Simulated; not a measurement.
# NbMn3N, PBE: a self-consistent calculation at fixed positions

Program: an electronic-structure code (development build), plane waves with its own PAW datasets. The cell is a known structure type with other elements put in, at an estimated volume. It was generated, and needn't be a real material.

## Input

Lengths are in Å, energies in eV and positions fractional. Keys for the starting density, mixing and convergence are left out.

```yaml
crystal:
  lattice:
    - [4.01717, 0.0, 0.0]
    - [0.0, 4.01717, 0.0]
    - [0.0, 0.0, 4.01717]
  atoms:
    - { symbol: Nb, position: [0.0, 0.0, 0.0] }
    - { symbol: Mn, position: [0.0, 0.5, 0.5] }
    - { symbol: Mn, position: [0.5, 0.0, 0.5] }
    - { symbol: Mn, position: [0.5, 0.5, 0.0] }
    - { symbol: "N", position: [0.5, 0.5, 0.5] }
kpoints:
  mp_grid: { grid: [5, 5, 5], shift: [0.0, 0.0, 0.0] }
magnetization:
  spin_polarized: false
scf:
  occupations: { method: cold, width: 0.0935 }
  lower_state_search: "off"
hamiltonian:
  pseudopotentials: { kind: paw }
  xc: pbe
basis:
  ecutwfc: 420
```

## Result

- Free energy: -16632.9905 eV per cell, -3326.5981 eV per atom (its zero depends on the PAW datasets)
- Energy extrapolated to zero smearing: -16632.9954 eV per cell
- Valence electrons: 63
- k-points at the start of the run: 10
- Spin: not polarised

Electrons near each atom are the smooth valence density's integral over a sphere (radii in Å: Nb 1.40, Mn 1.40, N 1.02). The spheres may overlap, only waves up to 11 Å⁻¹ are summed, and the values aren't ionic charges.

| Atom | Electrons |
|---|---|
| Nb 1 | 11.18 |
| Mn 2 | 14.84 |
| Mn 3 | 14.84 |
| Mn 4 | 14.84 |
| N 5 | 4.98 |

Long-wave Fourier components of the smooth valence density, as its integral over the cell times exp(-iG·r), in electrons:

| h k l | d, Å | Re | Im |
|---|---|---|---|
| 0 0 1 | 4.017 | -7.15 | 0.00 |
| 0 1 0 | 4.017 | -7.15 | 0.00 |
| 1 0 0 | 4.017 | -7.15 | 0.00 |
| 0 1 1 | 2.841 | -0.66 | 0.00 |
| 0 1 -1 | 2.841 | -0.66 | 0.00 |
| 1 0 1 | 2.841 | -0.66 | 0.00 |
| 1 0 -1 | 2.841 | -0.66 | 0.00 |
| 1 1 0 | 2.841 | -0.66 | 0.00 |
| 1 -1 0 | 2.841 | -0.66 | 0.00 |
| 1 1 1 | 2.319 | 27.9 | 0.00 |
| 1 1 -1 | 2.319 | 27.9 | 0.00 |
| 1 -1 1 | 2.319 | 27.9 | 0.00 |
| 1 -1 -1 | 2.319 | 27.9 | 0.00 |
| 0 0 2 | 2.009 | 28.2 | 0.00 |

This state isn't known to be the ground state.
